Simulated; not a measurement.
# Pt4Sb4Fe4, a composed functional: a self-consistent calculation at fixed positions

Program: an electronic-structure code (development build), plane waves with its own PAW datasets. The cell is strained, with displaced atoms. It was generated, and needn't be a real material.

## Input

Lengths are in Å, energies in eV and positions fractional. Keys for the starting density, mixing and convergence are left out.

```yaml
crystal:
  lattice:
    - [6.370639, 0.078541, 0.175666]
    - [0.078541, 6.55308, 0.07214]
    - [0.175666, 0.07214, 6.380162]
  atoms:
    - { symbol: Pt, position: [0.996377, 0.988766, 0.011794] }
    - { symbol: Pt, position: [0.51221, 0.996741, 0.506941] }
    - { symbol: Pt, position: [0.485503, 0.511592, 0.962638] }
    - { symbol: Pt, position: [0.987642, 0.50709, 0.482494] }
    - { symbol: Sb, position: [0.353638, 0.372931, 0.357155] }
    - { symbol: Sb, position: [0.115851, 0.650199, 0.865281] }
    - { symbol: Sb, position: [0.865237, 0.140804, 0.675214] }
    - { symbol: Sb, position: [0.611099, 0.882494, 0.119869] }
    - { symbol: Fe, position: [0.64349, 0.611364, 0.577755] }
    - { symbol: Fe, position: [0.881398, 0.385206, 0.117344] }
    - { symbol: Fe, position: [0.112034, 0.845502, 0.360193] }
    - { symbol: Fe, position: [0.376906, 0.112933, 0.913041] }
kpoints:
  mp_grid: { grid: [3, 3, 3], shift: [0.5, 0.0, 0.0] }
magnetization:
  spin_polarized: false
scf:
  occupations: { method: fermi_dirac }
  lower_state_search: "off"
hamiltonian:
  pseudopotentials: { kind: paw }
  xc:
    exchange: { pbe: { weight: 1.0, kappa: 1.264, mu: 0.2572 } }
    correlation: pbe
basis:
  ecutwfc: 420
```

## Result

- Free energy: -94465.5405 eV per cell, -7872.1284 eV per atom (its zero depends on the PAW datasets)
- Energy extrapolated to zero smearing: -94465.0563 eV per cell
- Valence electrons: 196
- k-points at the start of the run: 14
- Spin: not polarised

Electrons near each atom are the smooth valence density's integral over a sphere (radii in Å: Pt 1.40, Sb 1.40, Fe 1.40). The spheres may overlap, only waves up to 11 Å⁻¹ are summed, and the values aren't ionic charges.

| Atom | Electrons |
|---|---|
| Pt 1 | 17.22 |
| Pt 2 | 16.91 |
| Pt 3 | 16.94 |
| Pt 4 | 17.16 |
| Sb 5 | 13.04 |
| Sb 6 | 13.13 |
| Sb 7 | 13.05 |
| Sb 8 | 13.13 |
| Fe 9 | 15.39 |
| Fe 10 | 15.17 |
| Fe 11 | 15.24 |
| Fe 12 | 15.31 |

Long-wave Fourier components of the smooth valence density, as its integral over the cell times exp(-iG·r), in electrons:

| h k l | d, Å | Re | Im |
|---|---|---|---|
| 0 1 0 | 6.551 | -1.66 | 5.59 |
| 0 0 1 | 6.372 | 4.83 | -2.91 |
| 1 0 0 | 6.362 | 2.84 | 2.19 |
| 1 0 1 | 4.630 | -3.75 | -11.7 |
| 1 1 0 | 4.618 | -2.92 | -0.46 |
| 0 1 1 | 4.617 | 12.1 | -5.83 |
| 0 1 -1 | 4.519 | 6.42 | -8.16 |
| 1 -1 0 | 4.511 | -6.12 | -7.15 |
| 1 0 -1 | 4.384 | 4.77 | -0.42 |
| 1 1 1 | 3.841 | 22.3 | 6.53 |
| 1 -1 1 | 3.724 | 14.3 | 3.15 |
| 1 1 -1 | 3.646 | 19.7 | -5.27 |
| 1 -1 -1 | 3.641 | 18.7 | 0.00 |
| 0 2 0 | 3.275 | 43.6 | -0.60 |

This state isn't known to be the ground state.
